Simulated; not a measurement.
# P2B4O8F2, r2SCAN: a self-consistent calculation at fixed positions

Program: an electronic-structure code (development build), plane waves with its own PAW datasets. The cell is a known structure type with other elements put in, then strained and with its atoms displaced. It was generated, and needn't be a real material.

## Input

Lengths are in Å, energies in eV and positions fractional. Keys for the starting density, mixing and convergence are left out.

```yaml
crystal:
  lattice:
    - [4.021811, -0.046368, -0.025379]
    - [-1.559577, 5.86932, 0.012408]
    - [-0.614126, -0.497925, 6.490614]
  atoms:
    - { symbol: P, position: [0.346951, 0.564696, 0.284588] }
    - { symbol: P, position: [0.634953, 0.411077, 0.713137] }
    - { symbol: B, position: [0.030914, 0.938738, 0.267241] }
    - { symbol: B, position: [0.955743, 0.009491, 0.697366] }
    - { symbol: O, position: [0.352091, 0.963194, 0.291551] }
    - { symbol: O, position: [0.61455, 0.025296, 0.733145] }
    - { symbol: F, position: [0.543492, 0.260853, 0.11862] }
    - { symbol: F, position: [0.458757, 0.768487, 0.909743] }
    - { symbol: O, position: [0.854237, 0.752732, 0.273232] }
    - { symbol: O, position: [0.170316, 0.249989, 0.741302] }
    - { symbol: B, position: [0.636172, 0.149424, 0.276975] }
    - { symbol: B, position: [0.425121, 0.806471, 0.711631] }
    - { symbol: O, position: [0.535016, 0.333075, 0.400159] }
    - { symbol: O, position: [0.429622, 0.674549, 0.583428] }
    - { symbol: O, position: [0.922908, 0.127196, 0.298865] }
    - { symbol: O, position: [0.102279, 0.867061, 0.71227] }
kpoints:
  mp_grid: { grid: [5, 3, 3], shift: [0.0, 0.5, 0.5] }
magnetization:
  spin_polarized: false
scf:
  occupations: { method: fermi_dirac, width: 0.1327 }
  lower_state_search: "off"
hamiltonian:
  pseudopotentials: { kind: paw }
  xc: r2scan
total_charge: 2
basis:
  ecutwfc: 500
```

## Result

- Free energy: -8315.5992 eV per cell, -519.7250 eV per atom (its zero depends on the PAW datasets)
- Energy extrapolated to zero smearing: -8315.3629 eV per cell
- Valence electrons: 82
- k-points at the start of the run: 23
- Spin: not polarised

Electrons near each atom are the smooth valence density's integral over a sphere (radii in Å: P 1.39, B 1.15, O 0.95, F 0.96). The spheres may overlap, only waves up to 11 Å⁻¹ are summed, and the values aren't ionic charges.

| Atom | Electrons |
|---|---|
| P 1 | 3.94 |
| P 2 | 3.92 |
| B 3 | 7.07 |
| B 4 | 5.66 |
| O 5 | 6.15 |
| O 6 | 5.99 |
| F 7 | 6.87 |
| F 8 | 6.87 |
| O 9 | 5.96 |
| O 10 | 5.64 |
| B 11 | 7.03 |
| B 12 | 7.94 |
| O 13 | 5.71 |
| O 14 | 6.09 |
| O 15 | 6.26 |
| O 16 | 6.16 |

Long-wave Fourier components of the smooth valence density, as its integral over the cell times exp(-iG·r), in electrons:

| h k l | d, Å | Re | Im |
|---|---|---|---|
| 0 0 1 | 6.487 | -8.67 | -1.31 |
| 0 1 0 | 5.833 | 14.0 | 1.24 |
| 0 1 -1 | 4.514 | 8.07 | -1.08 |
| 0 1 1 | 4.180 | -6.90 | 0.41 |
| 1 0 0 | 3.849 | -15.8 | -2.33 |
| 1 -1 0 | 3.715 | 1.16 | -0.80 |
| 1 0 -1 | 3.493 | -10.2 | 2.15 |
| 1 -1 -1 | 3.315 | 7.84 | 1.87 |
| 0 0 2 | 3.243 | -26.7 | 1.86 |
| 1 0 1 | 3.153 | 5.01 | 0.04 |
| 1 -1 1 | 3.139 | -15.7 | -1.37 |
| 0 1 -2 | 2.933 | -13.3 | -0.13 |
| 0 2 0 | 2.917 | -14.3 | 3.43 |
| 1 1 0 | 2.871 | 10.3 | 0.33 |

This state isn't known to be the ground state.
